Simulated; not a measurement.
# Fe2O6Ba2, PBE +U: a self-consistent calculation at fixed positions

Program: an electronic-structure code (development build), plane waves with its own PAW datasets. The cell is a known structure type with other elements put in, at an estimated volume. It was generated, and needn't be a real material.

## Input

Lengths are in Å, energies in eV and positions fractional. Keys for the starting density, mixing and convergence are left out.

```yaml
crystal:
  lattice:
    - [3.91680209, 0.0, 0.0]
    - [0.0, 3.91680209, 0.0]
    - [0.0, 0.0, 7.83360417]
  atoms:
    - { symbol: Fe, position: [0.0, 0.0, 0.0], spin: 4.0 }
    - { symbol: Fe, position: [0.0, 0.0, 0.5], spin: 4.0 }
    - { symbol: O, position: [0.5, 0.0, 0.0] }
    - { symbol: O, position: [0.5, 0.0, 0.5] }
    - { symbol: O, position: [0.0, 0.5, 0.0] }
    - { symbol: O, position: [0.0, 0.5, 0.5] }
    - { symbol: O, position: [0.0, 0.0, 0.25] }
    - { symbol: O, position: [0.0, 0.0, 0.75] }
    - { symbol: Ba, position: [0.5, 0.5, 0.25] }
    - { symbol: Ba, position: [0.5, 0.5, 0.75] }
kpoints:
  mp_grid: { grid: [5, 5, 3], shift: [0.5, 0.5, 0.0] }
magnetization:
  spin_polarized: true
scf:
  occupations: { method: fermi_dirac, width: 0.0107 }
hamiltonian:
  pseudopotentials: { kind: paw }
  xc: pbe
  hubbard:
    projectors: all-electron-ortho-atomic
    sites: [{ species: Fe, l: d, u_eff: 2.9 }]
basis:
  ecutwfc: 420
```

## Result

- Free energy: -24265.1566 eV per cell, -2426.5157 eV per atom (its zero depends on the PAW datasets)
- Energy extrapolated to zero smearing: -24265.1562 eV per cell
- Valence electrons: 88
- k-points at the start of the run: 12
- Spin: collinear
- Total spin moment of the cell: about 8.0 μB

Electrons near each atom are the smooth valence density's integral over a sphere (radii in Å: Fe 1.40, O 0.95, Ba 1.40). The spheres may overlap, only waves up to 11 Å⁻¹ are summed, and the values aren't ionic charges. The spin moments are the program's own, from other spheres that don't overlap.

| Atom | Electrons | Spin moment, μB |
|---|---|---|
| Fe 1 | 16.26 | 3.33 |
| Fe 2 | 16.26 | 3.33 |
| O 3 | 5.67 | 0.10 |
| O 4 | 5.67 | 0.10 |
| O 5 | 5.67 | 0.10 |
| O 6 | 5.67 | 0.10 |
| O 7 | 5.66 | 0.10 |
| O 8 | 5.66 | 0.10 |
| Ba 9 | 7.49 | 0.01 |
| Ba 10 | 7.49 | 0.01 |

Long-wave Fourier components of the smooth valence density, as its integral over the cell times exp(-iG·r), in electrons:

| h k l | d, Å | Re | Im |
|---|---|---|---|
| 0 1 0 | 3.917 | 25.0 | 0.00 |
| 1 0 0 | 3.917 | 25.0 | 0.00 |
| 0 0 2 | 3.917 | 25.0 | 0.00 |
| 1 1 0 | 2.770 | 18.6 | 0.00 |
| 1 -1 0 | 2.770 | 18.6 | 0.00 |
| 0 1 2 | 2.770 | 18.6 | 0.00 |
| 0 1 -2 | 2.770 | 18.6 | 0.00 |
| 1 0 2 | 2.770 | 18.6 | 0.00 |
| 1 0 -2 | 2.770 | 18.6 | 0.00 |
| 1 1 2 | 2.261 | -5.96 | 0.00 |
| 1 1 -2 | 2.261 | -5.96 | 0.00 |
| 1 -1 2 | 2.261 | -5.96 | 0.00 |
| 1 -1 -2 | 2.261 | -5.96 | 0.00 |
| 0 2 0 | 1.958 | 35.5 | 0.00 |

This state isn't known to be the ground state.
